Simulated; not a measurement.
# DyBrBi2O4, PBE: a self-consistent calculation at fixed positions

Program: an electronic-structure code (development build), plane waves with its own PAW datasets. The cell is strained, with displaced atoms. It was generated, and needn't be a real material.

## Input

Lengths are in Å, energies in eV and positions fractional. Keys for the starting density, mixing and convergence are left out.

```yaml
crystal:
  lattice:
    - [3.857545, 0.049707, -0.062152]
    - [0.049707, 3.908584, 0.046294]
    - [-0.146762, 0.109317, 9.525443]
  atoms:
    - { symbol: Dy, position: [0.993876, 0.000272, 0.003025] }
    - { symbol: Br, position: [0.027769, 0.991152, 0.483889] }
    - { symbol: Bi, position: [0.55688, 0.44975, 0.716637] }
    - { symbol: Bi, position: [0.526264, 0.521022, 0.274478] }
    - { symbol: O, position: [0.522151, 0.019574, 0.84374] }
    - { symbol: O, position: [0.99578, 0.45844, 0.840834] }
    - { symbol: O, position: [0.469096, 0.0129, 0.149572] }
    - { symbol: O, position: [0.018173, 0.507975, 0.127829] }
kpoints:
  mp_grid: { grid: [5, 5, 2], shift: [0.0, 0.0, 0.0] }
magnetization:
  spin_polarized: false
scf:
  occupations: { method: gaussian, width: 0.125 }
  lower_state_search: "off"
hamiltonian:
  pseudopotentials: { kind: paw }
  xc: pbe
basis:
  ecutwfc: 420
```

## Result

- Free energy: -40451.3250 eV per cell, -5056.4156 eV per atom (its zero depends on the PAW datasets)
- Energy extrapolated to zero smearing: -40451.2235 eV per cell
- Valence electrons: 81
- k-points at the start of the run: 26
- Spin: not polarised

Electrons near each atom are the smooth valence density's integral over a sphere (radii in Å: Dy 1.40, Br 1.40, Bi 1.40, O 0.95). The spheres may overlap, only waves up to 11 Å⁻¹ are summed, and the values aren't ionic charges.

| Atom | Electrons |
|---|---|
| Dy 1 | 17.93 |
| Br 2 | 6.07 |
| Bi 3 | 12.86 |
| Bi 4 | 12.61 |
| O 5 | 5.67 |
| O 6 | 5.68 |
| O 7 | 5.65 |
| O 8 | 5.64 |

Long-wave Fourier components of the smooth valence density, as the integral over the cell of the density times exp(-iG·r), in electrons:

| h k l | d, Å | Re | Im |
|---|---|---|---|
| 0 0 1 | 9.520 | 21.4 | -0.26 |
| 0 0 2 | 4.760 | -5.94 | -1.41 |
| 0 1 0 | 3.907 | 0.08 | -3.65 |
| 1 0 0 | 3.855 | 0.20 | 4.09 |
| 0 1 1 | 3.645 | 18.9 | -1.54 |
| 1 0 -1 | 3.614 | 17.8 | -0.54 |
| 0 1 -1 | 3.584 | 7.92 | -0.34 |
| 1 0 1 | 3.534 | 10.6 | 0.15 |
| 0 0 3 | 3.173 | 1.49 | -4.02 |
| 0 1 2 | 3.056 | 29.2 | 3.44 |
| 1 0 -2 | 3.044 | 32.1 | -4.25 |
| 0 1 -2 | 2.985 | 28.2 | 0.92 |
| 1 0 2 | 2.950 | 28.8 | -3.14 |
| 1 1 0 | 2.781 | 11.7 | -2.16 |

This state isn't known to be the ground state. Spin polarisation was switched off, and a magnetic state may lie much lower.
